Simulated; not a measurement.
# NClSr2, a composed functional: a self-consistent calculation at fixed positions

Program: an electronic-structure code (development build), plane waves with its own PAW datasets. The cell matches entry 1528370 of the Crystallography Open Database, at 0.985 times its volume per atom.

## Input

Lengths are in Å, energies in eV and positions fractional. Keys for the starting density, mixing and convergence are left out.

```yaml
crystal:
  lattice:
    - [1.934694, 3.350983, 0.0]
    - [-1.934694, 3.350983, 0.0]
    - [0.0, -2.233988, 6.931486]
  atoms:
    - { symbol: "N", position: [0.5, 0.5, 0.5] }
    - { symbol: Cl, position: [0.0, 0.0, 0.0] }
    - { symbol: Sr, position: [0.2308, 0.2308, 0.6924] }
    - { symbol: Sr, position: [0.7692, 0.7692, 0.3076] }
kpoints:
  mp_grid: { grid: [5, 5, 3], shift: [0.0, 0.0, 0.0] }
magnetization:
  spin_polarized: false
scf:
  occupations: { method: fermi_dirac }
  lower_state_search: "off"
hamiltonian:
  pseudopotentials: { kind: paw }
  xc: { exchange: r2scan, correlation: pbe }
basis:
  ecutwfc: 500
```

## Result

- Free energy: -8584.7281 eV per cell, -2146.1820 eV per atom (its zero depends on the PAW datasets)
- Energy extrapolated to zero smearing: -8584.7281 eV per cell
- Valence electrons: 32
- k-points at the start of the run: 24
- Spin: not polarised

Electrons near each atom are the smooth valence density's integral over a sphere (radii in Å: N 1.02, Cl 1.28, Sr 1.40). The spheres may overlap, only waves up to 11 Å⁻¹ are summed, and the values aren't ionic charges.

| Atom | Electrons |
|---|---|
| N 1 | 4.75 |
| Cl 2 | 6.30 |
| Sr 3 | 8.12 |
| Sr 4 | 8.12 |

Long-wave Fourier components of the smooth valence density, as its integral over the cell times exp(-iG·r), in electrons:

| h k l | d, Å | Re | Im |
|---|---|---|---|
| 0 0 1 | 6.931 | -4.72 | 0.00 |
| 0 0 2 | 3.466 | 0.15 | 0.00 |
| 1 0 0 | 3.308 | 1.31 | 0.00 |
| 0 1 0 | 3.308 | 1.31 | 0.00 |
| 1 1 -1 | 3.308 | 1.31 | 0.00 |
| 1 0 -1 | 3.189 | -2.06 | 0.00 |
| 0 1 -1 | 3.189 | -2.06 | 0.00 |
| 1 1 0 | 3.189 | -2.06 | 0.00 |
| 1 0 1 | 2.817 | 14.3 | 0.00 |
| 0 1 1 | 2.817 | 14.3 | 0.00 |
| 1 1 -2 | 2.817 | 14.3 | 0.00 |
| 1 0 -2 | 2.609 | 4.13 | 0.00 |
| 0 1 -2 | 2.609 | 4.13 | 0.00 |
| 1 1 1 | 2.609 | 4.13 | 0.00 |

This state isn't known to be the ground state.
